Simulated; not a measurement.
# Sb4In4, r2SCAN: a self-consistent calculation at fixed positions

Program: an electronic-structure code (development build), plane waves with its own PAW datasets. The cell is disordered. It was generated, and needn't be a real material.

## Input

Lengths are in Å, energies in eV and positions fractional. Keys for the starting density, mixing and convergence are left out.

```yaml
crystal:
  lattice:
    - [5.955928, 0.347513, 0.710454]
    - [-0.17296, 6.077675, 0.392549]
    - [-0.931895, -0.277597, 7.94667]
  atoms:
    - { symbol: Sb, position: [0.014026, 0.733293, 0.390114] }
    - { symbol: Sb, position: [0.768973, 0.30155, 0.563764] }
    - { symbol: Sb, position: [0.890245, 0.761393, 0.8025] }
    - { symbol: Sb, position: [0.483156, 0.504603, 0.234529] }
    - { symbol: In, position: [0.327507, 0.012924, 0.115784] }
    - { symbol: In, position: [0.341926, 0.423351, 0.825878] }
    - { symbol: In, position: [0.846292, 0.254634, 0.978432] }
    - { symbol: In, position: [0.387665, 0.928186, 0.652427] }
kpoints:
  mp_grid: { grid: [3, 3, 3], shift: [0.5, 0.0, 0.0] }
magnetization:
  spin_polarized: false
scf:
  occupations: { method: fermi_dirac }
  lower_state_search: "off"
hamiltonian:
  pseudopotentials: { kind: paw }
  xc: r2scan
basis:
  ecutwfc: 500
```

## Result

- Free energy: -48441.2766 eV per cell, -6055.1596 eV per atom (its zero depends on the PAW datasets)
- Energy extrapolated to zero smearing: -48441.1980 eV per cell
- Valence electrons: 112
- k-points at the start of the run: 14
- Spin: not polarised

Electrons near each atom are the smooth valence density's integral over a sphere (radii in Å: Sb 1.40, In 1.40). The spheres may overlap, only waves up to 11 Å⁻¹ are summed, and the values aren't ionic charges.

| Atom | Electrons |
|---|---|
| Sb 1 | 12.84 |
| Sb 2 | 12.85 |
| Sb 3 | 12.87 |
| Sb 4 | 12.87 |
| In 5 | 11.25 |
| In 6 | 11.28 |
| In 7 | 11.28 |
| In 8 | 11.26 |

Long-wave Fourier components of the smooth valence density, as its integral over the cell times exp(-iG·r), in electrons:

| h k l | d, Å | Re | Im |
|---|---|---|---|
| 0 0 1 | 8.002 | 1.73 | 9.84 |
| 0 1 0 | 6.085 | -6.53 | 1.53 |
| 1 0 0 | 6.004 | -1.86 | 1.33 |
| 0 1 1 | 4.922 | 3.84 | -5.70 |
| 1 0 -1 | 4.805 | 3.26 | -12.3 |
| 1 0 1 | 4.800 | -12.2 | -0.14 |
| 0 1 -1 | 4.769 | -1.00 | -14.8 |
| 1 1 0 | 4.356 | 14.4 | 3.38 |
| 1 -1 0 | 4.197 | -6.90 | -20.9 |
| 0 0 2 | 4.001 | -8.09 | -0.47 |
| 1 1 1 | 3.862 | -7.97 | -13.7 |
| 1 1 -1 | 3.790 | 0.86 | 7.08 |
| 1 -1 -1 | 3.753 | 18.0 | 14.5 |
| 1 -1 1 | 3.681 | 7.39 | 4.40 |

This state isn't known to be the ground state.
